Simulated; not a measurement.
# Ir6Hf2, r2SCAN: a self-consistent calculation at fixed positions

Program: an electronic-structure code (development build), plane waves with its own PAW datasets. The cell is strained, with displaced atoms. It was generated, and needn't be a real material.

## Input

Lengths are in Å, energies in eV and positions fractional. Keys for the starting density, mixing and convergence are left out.

```yaml
crystal:
  lattice:
    - [7.7071, -0.013883, -0.033337]
    - [-0.006942, 3.876577, -0.011525]
    - [-0.016668, -0.011525, 3.88048]
  atoms:
    - { symbol: Ir, position: [0.999596, 0.498405, 0.473452] }
    - { symbol: Ir, position: [0.505888, 0.497198, 0.518529] }
    - { symbol: Ir, position: [0.24953, 0.986343, 0.492696] }
    - { symbol: Ir, position: [0.746948, 0.031004, 0.499849] }
    - { symbol: Ir, position: [0.23109, 0.492806, 0.010068] }
    - { symbol: Ir, position: [0.758354, 0.512583, 0.978117] }
    - { symbol: Hf, position: [0.986627, 0.995279, 0.012005] }
    - { symbol: Hf, position: [0.501495, 0.014247, 0.980787] }
kpoints:
  mp_grid: { grid: [3, 5, 5], shift: [0.5, 0.5, 0.0] }
magnetization:
  spin_polarized: false
scf:
  occupations: { method: fermi_dirac }
  lower_state_search: "off"
hamiltonian:
  pseudopotentials: { kind: paw }
  xc: r2scan
basis:
  ecutwfc: 500
```

## Result

- Free energy: -103164.0854 eV per cell, -12895.5107 eV per atom (its zero depends on the PAW datasets)
- Energy extrapolated to zero smearing: -103164.0069 eV per cell
- Valence electrons: 154
- k-points at the start of the run: 38
- Spin: not polarised

Electrons near each atom are the smooth valence density's integral over a sphere (radii in Å: Ir 1.40, Hf 1.40). The spheres may overlap, only waves up to 11 Å⁻¹ are summed, and the values aren't ionic charges.

| Atom | Electrons |
|---|---|
| Ir 1 | 16.45 |
| Ir 2 | 16.33 |
| Ir 3 | 16.29 |
| Ir 4 | 16.44 |
| Ir 5 | 16.32 |
| Ir 6 | 16.46 |
| Hf 7 | 24.63 |
| Hf 8 | 24.44 |

Long-wave Fourier components of the smooth valence density, as its integral over the cell times exp(-iG·r), in electrons:

| h k l | d, Å | Re | Im |
|---|---|---|---|
| 1 0 0 | 7.707 | 2.34 | 2.95 |
| 0 0 1 | 3.880 | 15.7 | 0.63 |
| 0 1 0 | 3.877 | 15.5 | -2.45 |
| 2 0 0 | 3.853 | 15.9 | 0.02 |
| 1 0 -1 | 3.478 | 4.98 | 8.29 |
| 1 -1 0 | 3.468 | -3.83 | -1.28 |
| 1 1 0 | 3.458 | -0.36 | 3.49 |
| 1 0 1 | 3.454 | -0.46 | -5.65 |
| 0 1 -1 | 2.751 | 14.4 | 0.48 |
| 2 0 -1 | 2.746 | 14.7 | 2.22 |
| 2 -1 0 | 2.738 | 14.5 | 4.43 |
| 0 1 1 | 2.734 | 14.6 | 0.66 |
| 2 1 0 | 2.728 | 13.8 | 3.26 |
| 2 0 1 | 2.723 | 14.8 | 2.29 |

This state isn't known to be the ground state.
